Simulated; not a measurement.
# Mn5Se7Cr2, a composed functional: a self-consistent calculation at fixed positions

Program: an electronic-structure code (development build), plane waves with its own PAW datasets. The cell is a known structure type with other elements put in, at an estimated volume. It was generated, and needn't be a real material.

## Input

Lengths are in Å, energies in eV and positions fractional. Keys for the starting density, mixing and convergence are left out.

```yaml
crystal:
  lattice:
    - [0.0, 5.457018, 0.0]
    - [6.094082, -2.728509, 0.0]
    - [1.216196, 0.0, -8.518814]
  atoms:
    - { symbol: Mn, position: [0.2641, 0.0, 0.5] }
    - { symbol: Mn, position: [0.3998, 0.2876, 0.0737] }
    - { symbol: Mn, position: [0.1122, 0.7124, 0.9263] }
    - { symbol: Mn, position: [0.9795, 0.424, 0.3576] }
    - { symbol: Mn, position: [0.5555, 0.576, 0.6424] }
    - { symbol: Se, position: [0.3564, 0.7052, 0.4393] }
    - { symbol: Se, position: [0.6512, 0.2948, 0.5607] }
    - { symbol: Se, position: [0.5001, 0.0, 0.0] }
    - { symbol: Se, position: [0.1066, 0.155, 0.2894] }
    - { symbol: Se, position: [0.9516, 0.845, 0.7106] }
    - { symbol: Se, position: [0.8043, 0.5544, 0.1398] }
    - { symbol: Se, position: [0.2499, 0.4456, 0.8602] }
    - { symbol: Cr, position: [0.7003, 0.8494, 0.2237] }
    - { symbol: Cr, position: [0.8509, 0.1506, 0.7763] }
kpoints:
  mp_grid: { grid: [4, 3, 2], shift: [0.0, 0.5, 0.5] }
magnetization:
  spin_polarized: false
scf:
  occupations: { method: fermi_dirac, width: 0.0356 }
  lower_state_search: "off"
hamiltonian:
  pseudopotentials: { kind: paw }
  xc:
    exchange: { pbe: { weight: 1.0, kappa: 1.013, mu: 0.2139 } }
    correlation: lda
basis:
  ecutwfc: 420
```

## Result

- Free energy: -64977.8353 eV per cell, -4641.2739 eV per atom (its zero depends on the PAW datasets)
- Energy extrapolated to zero smearing: -64977.7772 eV per cell
- Valence electrons: 215
- k-points at the start of the run: 12
- Spin: not polarised

Electrons near each atom are the smooth valence density's integral over a sphere (radii in Å: Mn 1.40, Se 1.40, Cr 1.40). The spheres may overlap, only waves up to 11 Å⁻¹ are summed, and the values aren't ionic charges.

| Atom | Electrons |
|---|---|
| Mn 1 | 14.77 |
| Mn 2 | 14.78 |
| Mn 3 | 14.78 |
| Mn 4 | 14.78 |
| Mn 5 | 14.78 |
| Se 6 | 15.40 |
| Se 7 | 15.40 |
| Se 8 | 15.27 |
| Se 9 | 15.45 |
| Se 10 | 15.45 |
| Se 11 | 15.41 |
| Se 12 | 15.41 |
| Cr 13 | 13.27 |
| Cr 14 | 13.27 |

Long-wave Fourier components of the smooth valence density, as its integral over the cell times exp(-iG·r), in electrons:

| h k l | d, Å | Re | Im |
|---|---|---|---|
| 0 0 1 | 8.519 | -3.28 | 0.00 |
| 0 1 0 | 6.033 | -6.78 | 0.00 |
| 0 1 1 | 5.288 | -7.91 | 0.00 |
| 1 0 0 | 4.972 | 0.54 | -6.76 |
| 1 -1 0 | 4.972 | 0.54 | -6.76 |
| 0 1 -1 | 4.625 | 5.37 | 0.00 |
| 1 0 1 | 4.407 | -0.56 | -2.52 |
| 1 -1 -1 | 4.407 | -0.57 | -2.52 |
| 0 0 2 | 4.259 | 4.65 | 0.00 |
| 1 0 -1 | 4.189 | -0.56 | -0.55 |
| 1 -1 1 | 4.189 | -0.56 | -0.55 |
| 1 0 2 | 3.332 | -0.91 | -0.70 |
| 1 -1 -2 | 3.332 | -0.91 | -0.70 |
| 0 1 -2 | 3.269 | 1.33 | 0.00 |

This state isn't known to be the ground state.
